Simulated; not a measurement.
# F6CrCs2, PBE: a self-consistent calculation at fixed positions

Program: an electronic-structure code (development build), plane waves with its own PAW datasets. The cell is strained, with displaced atoms. It was generated, and needn't be a real material.

## Input

Lengths are in Å, energies in eV and positions fractional. Keys for the starting density, mixing and convergence are left out.

```yaml
crystal:
  lattice:
    - [-0.010843, 4.567777, 4.546072]
    - [4.573158, -0.01792, 4.553149]
    - [4.550114, 4.55181, 0.005124]
  atoms:
    - { symbol: F, position: [0.799132, 0.204875, 0.184569] }
    - { symbol: F, position: [0.184893, 0.819689, 0.193433] }
    - { symbol: F, position: [0.198039, 0.817828, 0.801307] }
    - { symbol: F, position: [0.811314, 0.196216, 0.803967] }
    - { symbol: F, position: [0.19757, 0.18653, 0.808414] }
    - { symbol: F, position: [0.811977, 0.808964, 0.193903] }
    - { symbol: Cr, position: [0.989962, 0.997609, 0.998319] }
    - { symbol: Cs, position: [0.243777, 0.264821, 0.247479] }
    - { symbol: Cs, position: [0.754684, 0.762148, 0.730876] }
kpoints:
  mp_grid: { grid: [4, 4, 4], shift: [0.5, 0.0, 0.0] }
magnetization:
  spin_polarized: false
scf:
  occupations: { method: fermi_dirac, width: 0.0543 }
  lower_state_search: "off"
hamiltonian:
  pseudopotentials: { kind: paw }
  xc: pbe
basis:
  ecutwfc: 420
```

## Result

- Free energy: -19575.8457 eV per cell, -2175.0940 eV per atom (its zero depends on the PAW datasets)
- Energy extrapolated to zero smearing: -19575.7456 eV per cell
- Valence electrons: 74
- k-points at the start of the run: 32
- Spin: not polarised

Electrons near each atom are the smooth valence density's integral over a sphere (radii in Å: F 0.96, Cr 1.40, Cs 1.40). The spheres may overlap, only waves up to 11 Å⁻¹ are summed, and the values aren't ionic charges.

| Atom | Electrons |
|---|---|
| F 1 | 6.74 |
| F 2 | 6.74 |
| F 3 | 6.77 |
| F 4 | 6.78 |
| F 5 | 6.74 |
| F 6 | 6.80 |
| Cr 7 | 16.86 |
| Cs 8 | 6.69 |
| Cs 9 | 6.69 |

Long-wave Fourier components of the smooth valence density, as its integral over the cell times exp(-iG·r), in electrons:

| h k l | d, Å | Re | Im |
|---|---|---|---|
| 0 1 0 | 5.285 | 26.0 | -0.38 |
| 1 0 0 | 5.274 | 25.9 | 0.63 |
| 1 1 1 | 5.257 | 26.6 | 0.56 |
| 0 0 1 | 5.250 | 24.8 | 0.29 |
| 1 0 1 | 4.569 | 16.6 | 0.05 |
| 0 1 1 | 4.567 | 16.4 | 0.27 |
| 1 1 0 | 4.547 | 16.6 | 0.57 |
| 1 -1 0 | 3.242 | 10.9 | -0.65 |
| 1 2 1 | 3.227 | 11.3 | 0.20 |
| 0 1 -1 | 3.224 | 10.8 | -2.02 |
| 2 1 1 | 3.222 | 11.0 | 1.87 |
| 1 1 2 | 3.218 | 10.8 | 0.94 |
| 1 0 -1 | 3.218 | 10.3 | 0.61 |
| 0 2 1 | 2.761 | 8.31 | 0.92 |

This state isn't known to be the ground state.
